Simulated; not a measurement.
# Sc2S2, HSE06: a self-consistent calculation at fixed positions

Program: an electronic-structure code (development build), plane waves with its own PAW datasets. The cell is a known structure type with other elements put in, at an estimated volume. It was generated, and needn't be a real material.

## Input

Lengths are in Å, energies in eV and positions fractional. Keys for the starting density, mixing and convergence are left out.

```yaml
crystal:
  lattice:
    - [3.416959, 0.0, 0.0]
    - [-1.70848, 2.959176, 0.0]
    - [0.0, 0.0, 6.608123]
  atoms:
    - { symbol: Sc, position: [0.3333, 0.6667, 0.25] }
    - { symbol: Sc, position: [0.6666, 0.3333, 0.75] }
    - { symbol: S, position: [0.0, 0.0, 0.0] }
    - { symbol: S, position: [0.0, 0.0, 0.5] }
kpoints:
  mp_grid: { grid: [4, 4, 2], shift: [0, 0, 0] }
magnetization:
  spin_polarized: false
scf:
  occupations: { method: fermi_dirac }
hamiltonian:
  pseudopotentials: { kind: paw }
  xc: hse06
basis:
  ecutwfc: 420
```

## Result

The hybrid ran on the mesh above. Its free energy and density were then corrected to a 6×6×3 mesh, by adding the change that a PBE run showed between the two meshes.

- Free energy: -6084.5453 eV per cell, -1521.1363 eV per atom (its zero depends on the PAW datasets)
- Valence electrons: 34
- k-points at the start of the run: 14
- Spin: not polarised

Electrons near each atom are the smooth valence density's integral over a sphere (radii in Å: Sc 1.40, S 1.32). The spheres may overlap, only waves up to 11 Å⁻¹ are summed, and the values aren't ionic charges.

| Atom | Electrons |
|---|---|
| Sc 1 | 9.70 |
| Sc 2 | 9.70 |
| S 3 | 5.62 |
| S 4 | 5.62 |

Long-wave Fourier components of the smooth valence density, as the integral over the cell of the density times exp(-iG·r), in electrons:

| h k l | d, Å | Re | Im |
|---|---|---|---|
| 0 0 2 | 3.304 | -7.44 | 0.00 |
| 0 1 0 | 2.959 | -1.01 | 0.00 |
| 1 0 0 | 2.959 | -1.01 | 0.00 |
| 1 -1 0 | 2.959 | -1.01 | 0.00 |
| 0 1 1 | 2.701 | 9.87 | 0.00 |
| 0 1 -1 | 2.701 | -9.87 | 0.00 |
| 1 0 1 | 2.701 | -9.87 | 0.00 |
| 1 0 -1 | 2.701 | 9.87 | 0.00 |
| 1 -1 1 | 2.701 | 9.87 | 0.00 |
| 1 -1 -1 | 2.701 | -9.87 | 0.00 |
| 0 1 2 | 2.204 | 7.03 | 0.00 |
| 0 1 -2 | 2.204 | 7.03 | 0.00 |
| 1 0 2 | 2.204 | 7.03 | 0.00 |
| 1 0 -2 | 2.204 | 7.03 | 0.00 |

This state isn't known to be the ground state.
